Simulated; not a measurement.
# W2Se4, PBE: a self-consistent calculation at fixed positions

Program: an electronic-structure code (development build), plane waves with its own PAW datasets. The cell is strained, with displaced atoms. It was generated, and needn't be a real material.

## Input

Lengths are in Å, energies in eV and positions fractional. Keys for the starting density, mixing and convergence are left out.

```yaml
crystal:
  lattice:
    - [1.639965, 2.831409, 0.036706]
    - [-1.629329, 2.825268, 0.049424]
    - [-0.05014, 0.196036, 12.705534]
  atoms:
    - { symbol: W, position: [0.313608, 0.342463, 0.254604] }
    - { symbol: W, position: [0.65646, 0.696379, 0.7478] }
    - { symbol: Se, position: [0.328065, 0.349415, 0.626971] }
    - { symbol: Se, position: [0.659913, 0.673338, 0.120846] }
    - { symbol: Se, position: [0.329641, 0.323314, 0.880383] }
    - { symbol: Se, position: [0.676647, 0.650022, 0.380534] }
kpoints:
  mp_grid: { grid: [6, 6, 2], shift: [0.5, 0.0, 0.5] }
magnetization:
  spin_polarized: false
scf:
  occupations: { method: fermi_dirac }
  lower_state_search: "off"
hamiltonian:
  pseudopotentials: { kind: paw }
  xc: pbe
basis:
  ecutwfc: 420
```

## Result

- Free energy: -42648.6920 eV per cell, -7108.1153 eV per atom (its zero depends on the PAW datasets)
- Energy extrapolated to zero smearing: -42648.6916 eV per cell
- Valence electrons: 92
- k-points at the start of the run: 36
- Spin: not polarised

Electrons near each atom are the smooth valence density's integral over a sphere (radii in Å: W 1.40, Se 1.40). The spheres may overlap, only waves up to 11 Å⁻¹ are summed, and the values aren't ionic charges.

| Atom | Electrons |
|---|---|
| W 1 | 12.67 |
| W 2 | 12.75 |
| Se 3 | 15.45 |
| Se 4 | 15.23 |
| Se 5 | 15.25 |
| Se 6 | 15.36 |

Long-wave Fourier components of the smooth valence density, as its integral over the cell times exp(-iG·r), in electrons:

| h k l | d, Å | Re | Im |
|---|---|---|---|
| 0 0 1 | 12.701 | -0.17 | 0.44 |
| 0 0 2 | 6.350 | -21.4 | 0.31 |
| 0 0 3 | 4.234 | 2.30 | -1.09 |
| 0 0 4 | 3.175 | -29.2 | 1.99 |
| 1 0 0 | 2.835 | -26.8 | -0.82 |
| 1 1 0 | 2.827 | -28.6 | -0.14 |
| 0 1 0 | 2.825 | -27.8 | 0.62 |
| 1 1 1 | 2.778 | -15.2 | -0.98 |
| 1 0 1 | 2.772 | 12.6 | -1.64 |
| 0 1 1 | 2.771 | 14.4 | 1.12 |
| 1 0 -1 | 2.762 | -14.0 | 0.45 |
| 0 1 -1 | 2.745 | -10.4 | -1.71 |
| 1 1 -1 | 2.742 | 12.7 | 0.61 |
| 1 1 2 | 2.613 | 6.78 | -1.94 |

This state isn't known to be the ground state.
